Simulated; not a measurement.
# F6MoNa, PBE: a self-consistent calculation at fixed positions

Program: an electronic-structure code (development build), plane waves with its own PAW datasets. The cell is strained, with displaced atoms. It was generated, and needn't be a real material. It carries a charge of +2 e.

## Input

Lengths are in Å, energies in eV and positions fractional. Keys for the starting density, mixing and convergence are left out.

```yaml
crystal:
  lattice:
    - [-0.032848, 4.140784, 4.05973]
    - [4.099671, -0.015793, 4.042676]
    - [4.06818, 4.092239, 0.015698]
  atoms:
    - { symbol: F, position: [0.775162, 0.217015, 0.254049] }
    - { symbol: F, position: [0.230303, 0.778442, 0.237514] }
    - { symbol: F, position: [0.21689, 0.780341, 0.782865] }
    - { symbol: F, position: [0.771035, 0.2806, 0.721125] }
    - { symbol: F, position: [0.18137, 0.243431, 0.797557] }
    - { symbol: F, position: [0.785525, 0.78686, 0.230924] }
    - { symbol: Mo, position: [0.018554, 0.001142, 0.96776] }
    - { symbol: Na, position: [0.510148, 0.51974, 0.46105] }
kpoints:
  mp_grid: { grid: [4, 4, 4], shift: [0.5, 0.0, 0.0] }
magnetization:
  spin_polarized: false
scf:
  occupations: { method: fermi_dirac }
  lower_state_search: "off"
hamiltonian:
  pseudopotentials: { kind: paw }
  xc: pbe
total_charge: 2
basis:
  ecutwfc: 420
```

## Result

- Free energy: -11295.5091 eV per cell, -1411.9386 eV per atom (its zero depends on the PAW datasets)
- Energy extrapolated to zero smearing: -11295.3763 eV per cell
- Valence electrons: 63
- k-points at the start of the run: 32
- Spin: not polarised

Electrons near each atom are the smooth valence density's integral over a sphere (radii in Å: F 0.96, Mo 1.40, Na 1.40). The spheres may overlap, only waves up to 11 Å⁻¹ are summed, and the values aren't ionic charges.

| Atom | Electrons |
|---|---|
| F 1 | 6.48 |
| F 2 | 6.54 |
| F 3 | 6.77 |
| F 4 | 6.51 |
| F 5 | 6.78 |
| F 6 | 6.64 |
| Mo 7 | 14.32 |
| Na 8 | 8.48 |

Long-wave Fourier components of the smooth valence density, as the integral over the cell of the density times exp(-iG·r), in electrons:

| h k l | d, Å | Re | Im |
|---|---|---|---|
| 1 0 0 | 4.759 | 10.3 | -0.11 |
| 0 1 0 | 4.732 | 6.59 | 0.75 |
| 1 1 1 | 4.709 | 7.92 | -0.09 |
| 0 0 1 | 4.685 | 5.49 | -0.41 |
| 1 0 1 | 4.124 | 28.4 | -0.36 |
| 0 1 1 | 4.100 | 28.9 | 1.04 |
| 1 1 0 | 4.043 | 29.3 | -4.45 |
| 1 -1 0 | 2.931 | 3.82 | -0.45 |
| 2 1 1 | 2.899 | 5.12 | -0.48 |
| 1 1 2 | 2.885 | 2.90 | 3.47 |
| 1 0 -1 | 2.879 | 4.44 | -8.79 |
| 1 2 1 | 2.878 | 4.28 | -0.01 |
| 0 1 -1 | 2.876 | 3.51 | 0.76 |
| 2 0 1 | 2.497 | 4.75 | -0.83 |

This state isn't known to be the ground state.
